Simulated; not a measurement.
# In2Co3S2, r2SCAN +U: a self-consistent calculation at fixed positions

Program: an electronic-structure code (development build), plane waves with its own PAW datasets. The cell is strained, with displaced atoms. It was generated, and needn't be a real material.

## Input

Lengths are in Å, energies in eV and positions fractional. Keys for the starting density, mixing and convergence are left out.

```yaml
crystal:
  lattice:
    - [-0.045214, -3.06589, 4.378258]
    - [2.647152, -1.668442, -4.431921]
    - [2.899038, 1.663946, 4.371874]
  atoms:
    - { symbol: In, position: [0.001727, 0.008391, 0.995562] }
    - { symbol: Co, position: [0.985483, 0.509017, 0.518508], spin: 3.0 }
    - { symbol: Co, position: [0.480861, 0.975334, 0.490027], spin: 3.0 }
    - { symbol: Co, position: [0.013105, 0.994584, 0.503075], spin: 3.0 }
    - { symbol: S, position: [0.754508, 0.288967, 0.839143] }
    - { symbol: S, position: [0.2808, 0.749928, 0.19467] }
    - { symbol: In, position: [0.473803, 0.480869, 0.498376] }
kpoints:
  mp_grid: { grid: [4, 4, 4], shift: [0.0, 0.5, 0.0] }
magnetization:
  spin_polarized: true
scf:
  occupations: { method: gaussian, width: 0.0101 }
hamiltonian:
  pseudopotentials: { kind: paw }
  xc: r2scan
  hubbard:
    projectors: all-electron-ortho-atomic
    sites: [{ species: Co, l: d, u_eff: 2.98 }]
basis:
  ecutwfc: 500
```

## Result

- Free energy: -28426.4952 eV per cell, -4060.9279 eV per atom (its zero depends on the PAW datasets)
- Energy extrapolated to zero smearing: -28426.4952 eV per cell
- Valence electrons: 89
- k-points at the start of the run: 32
- Spin: collinear
- Total spin moment of the cell: about 4.6 μB

Electrons near each atom are the smooth valence density's integral over a sphere (radii in Å: In 1.40, Co 1.39, S 1.32). The spheres may overlap, only waves up to 11 Å⁻¹ are summed, and the values aren't ionic charges. The spin moments are the program's own, from other spheres that don't overlap.

| Atom | Electrons | Spin moment, μB |
|---|---|---|
| In 1 | 11.46 | -0.02 |
| Co 2 | 17.02 | 1.57 |
| Co 3 | 17.26 | 1.35 |
| Co 4 | 17.18 | 1.75 |
| S 5 | 5.57 | -0.01 |
| S 6 | 6.04 | -0.01 |
| In 7 | 11.56 | -0.03 |

Long-wave Fourier components of the smooth valence density, as its integral over the cell times exp(-iG·r), in electrons:

| h k l | d, Å | Re | Im |
|---|---|---|---|
| 0 0 1 | 4.583 | -40.5 | 0.86 |
| 0 1 0 | 4.449 | 13.5 | 2.04 |
| 1 0 0 | 4.417 | 14.0 | -3.27 |
| 1 -1 1 | 4.394 | 12.8 | 3.19 |
| 0 1 -1 | 3.891 | -2.76 | -0.84 |
| 1 -1 0 | 3.880 | -3.06 | -2.54 |
| 1 0 1 | 3.816 | -2.71 | 7.51 |
| 1 0 -1 | 2.784 | 6.12 | -0.19 |
| 0 1 1 | 2.772 | 5.68 | -5.03 |
| 1 -1 2 | 2.748 | 5.05 | -1.53 |
| 1 -2 1 | 2.712 | 6.12 | -0.03 |
| 1 1 0 | 2.701 | 6.01 | -3.81 |
| 2 -1 1 | 2.672 | 5.86 | 3.24 |
| 1 -1 -1 | 2.382 | 8.61 | 2.50 |

This state isn't known to be the ground state.
